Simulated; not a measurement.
# Ba2Au2Tl2, PBE: a self-consistent calculation at fixed positions

Program: an electronic-structure code (development build), plane waves with its own PAW datasets. The cell is a known structure type with other elements put in, then strained and with its atoms displaced. It was generated, and needn't be a real material.

## Input

Lengths are in Å, energies in eV and positions fractional. Keys for the starting density, mixing and convergence are left out.

```yaml
crystal:
  lattice:
    - [5.788594, -0.03267, -0.016883]
    - [-0.02802, 4.918466, 0.018262]
    - [-0.019495, 0.024587, 6.656042]
  atoms:
    - { symbol: Ba, position: [0.253626, 0.46518, 0.70681] }
    - { symbol: Ba, position: [0.798421, 0.564848, 0.241686] }
    - { symbol: Au, position: [0.967434, 0.958828, 0.982435] }
    - { symbol: Au, position: [0.513421, 0.997071, 0.974817] }
    - { symbol: Tl, position: [0.22428, 0.99793, 0.322251] }
    - { symbol: Tl, position: [0.770491, 0.96, 0.67915] }
kpoints:
  mp_grid: { grid: [3, 4, 3], shift: [0.5, 0.0, 0.0] }
magnetization:
  spin_polarized: false
scf:
  occupations: { method: fermi_dirac }
  lower_state_search: "off"
hamiltonian:
  pseudopotentials: { kind: paw }
  xc: pbe
basis:
  ecutwfc: 420
```

## Result

- Free energy: -61086.0064 eV per cell, -10181.0011 eV per atom (its zero depends on the PAW datasets)
- Energy extrapolated to zero smearing: -61085.9438 eV per cell
- Valence electrons: 84
- k-points at the start of the run: 19
- Spin: not polarised

Electrons near each atom are the smooth valence density's integral over a sphere (radii in Å: Ba 1.40, Au 1.40, Tl 1.40). The spheres may overlap, only waves up to 11 Å⁻¹ are summed, and the values aren't ionic charges.

| Atom | Electrons |
|---|---|
| Ba 1 | 7.36 |
| Ba 2 | 7.44 |
| Au 3 | 18.23 |
| Au 4 | 18.00 |
| Tl 5 | 11.38 |
| Tl 6 | 11.69 |

Long-wave Fourier components of the smooth valence density, as its integral over the cell times exp(-iG·r), in electrons:

| h k l | d, Å | Re | Im |
|---|---|---|---|
| 0 0 1 | 6.656 | 22.4 | 4.32 |
| 1 0 0 | 5.788 | 4.77 | 4.48 |
| 0 1 0 | 4.918 | 38.8 | 8.12 |
| 1 0 -1 | 4.380 | 5.21 | 8.98 |
| 1 0 1 | 4.355 | -7.68 | 3.27 |
| 0 1 1 | 3.969 | 22.0 | 6.74 |
| 0 1 -1 | 3.942 | 20.4 | -0.12 |
| 1 -1 0 | 3.769 | 6.08 | 0.00 |
| 1 1 0 | 3.727 | -5.01 | 8.20 |
| 0 0 2 | 3.328 | 7.57 | 4.35 |
| 1 -1 -1 | 3.293 | 19.0 | -1.83 |
| 1 -1 1 | 3.267 | -22.4 | 0.99 |
| 1 1 1 | 3.255 | -22.0 | 4.32 |
| 1 1 -1 | 3.249 | 19.3 | 6.18 |

This state isn't known to be the ground state.
